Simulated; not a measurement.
# Ni2F8Cu2, a composed functional: a self-consistent calculation at fixed positions

Program: an electronic-structure code (development build), plane waves with its own PAW datasets. The cell is a known structure type with other elements put in, at an estimated volume. It was generated, and needn't be a real material.

## Input

Lengths are in Å, energies in eV and positions fractional. Keys for the starting density, mixing and convergence are left out.

```yaml
crystal:
  lattice:
    - [0.0, 5.100957, 0.0]
    - [5.100957, 0.0, 0.0]
    - [2.550478, 2.550478, -4.823446]
  atoms:
    - { symbol: Ni, position: [0.25, 0.25, 0.5] }
    - { symbol: Ni, position: [0.75, 0.75, 0.5] }
    - { symbol: F, position: [0.7878, 0.2878, 0.754] }
    - { symbol: F, position: [0.2878, 0.4582, 0.754] }
    - { symbol: F, position: [0.4582, 0.9582, 0.754] }
    - { symbol: F, position: [0.9582, 0.7878, 0.754] }
    - { symbol: F, position: [0.7122, 0.5418, 0.246] }
    - { symbol: F, position: [0.2122, 0.7122, 0.246] }
    - { symbol: F, position: [0.0418, 0.2122, 0.246] }
    - { symbol: F, position: [0.5418, 0.0418, 0.246] }
    - { symbol: Cu, position: [0.5, 0.0, 0.0] }
    - { symbol: Cu, position: [0.0, 0.5, 0.0] }
kpoints:
  mp_grid: { grid: [4, 4, 4], shift: [0.0, 0.0, 0.0] }
magnetization:
  spin_polarized: false
scf:
  occupations: { method: fermi_dirac, width: 0.0209 }
  lower_state_search: "off"
hamiltonian:
  pseudopotentials: { kind: paw }
  xc: { exchange: { slater: 0.12, pbe: 0.88 }, correlation: pbesol }
basis:
  ecutwfc: 420
```

## Result

- Free energy: -31349.3127 eV per cell, -2612.4427 eV per atom (its zero depends on the PAW datasets)
- Energy extrapolated to zero smearing: -31349.2974 eV per cell
- Valence electrons: 130
- k-points at the start of the run: 13
- Spin: not polarised

Electrons near each atom are the smooth valence density's integral over a sphere (radii in Å: Ni 1.38, F 0.96, Cu 1.40). The spheres may overlap, only waves up to 11 Å⁻¹ are summed, and the values aren't ionic charges.

| Atom | Electrons |
|---|---|
| Ni 1 | 16.93 |
| Ni 2 | 16.93 |
| F 3 | 6.78 |
| F 4 | 6.78 |
| F 5 | 6.78 |
| F 6 | 6.78 |
| F 7 | 6.78 |
| F 8 | 6.78 |
| F 9 | 6.78 |
| F 10 | 6.78 |
| Cu 11 | 21.54 |
| Cu 12 | 21.54 |

Long-wave Fourier components of the smooth valence density, as its integral over the cell times exp(-iG·r), in electrons:

| h k l | d, Å | Re | Im |
|---|---|---|---|
| 0 0 1 | 4.823 | 3.09 | 0.00 |
| 1 1 1 | 3.607 | -14.1 | 0.00 |
| 1 -1 0 | 3.607 | -14.1 | 0.00 |
| 1 1 0 | 2.889 | -55.0 | 0.00 |
| 1 1 2 | 2.889 | -55.0 | 0.00 |
| 1 -1 1 | 2.889 | -55.0 | 0.00 |
| 1 -1 -1 | 2.889 | -55.0 | 0.00 |
| 0 2 1 | 2.550 | 32.5 | 0.00 |
| 2 0 1 | 2.550 | 32.5 | 0.00 |
| 0 0 2 | 2.412 | 12.1 | 0.00 |
| 0 2 2 | 2.255 | 0.99 | 0.00 |
| 2 0 2 | 2.255 | 0.99 | 0.00 |
| 0 2 0 | 2.255 | 0.99 | 0.00 |
| 2 0 0 | 2.255 | 0.99 | 0.00 |

This state isn't known to be the ground state.
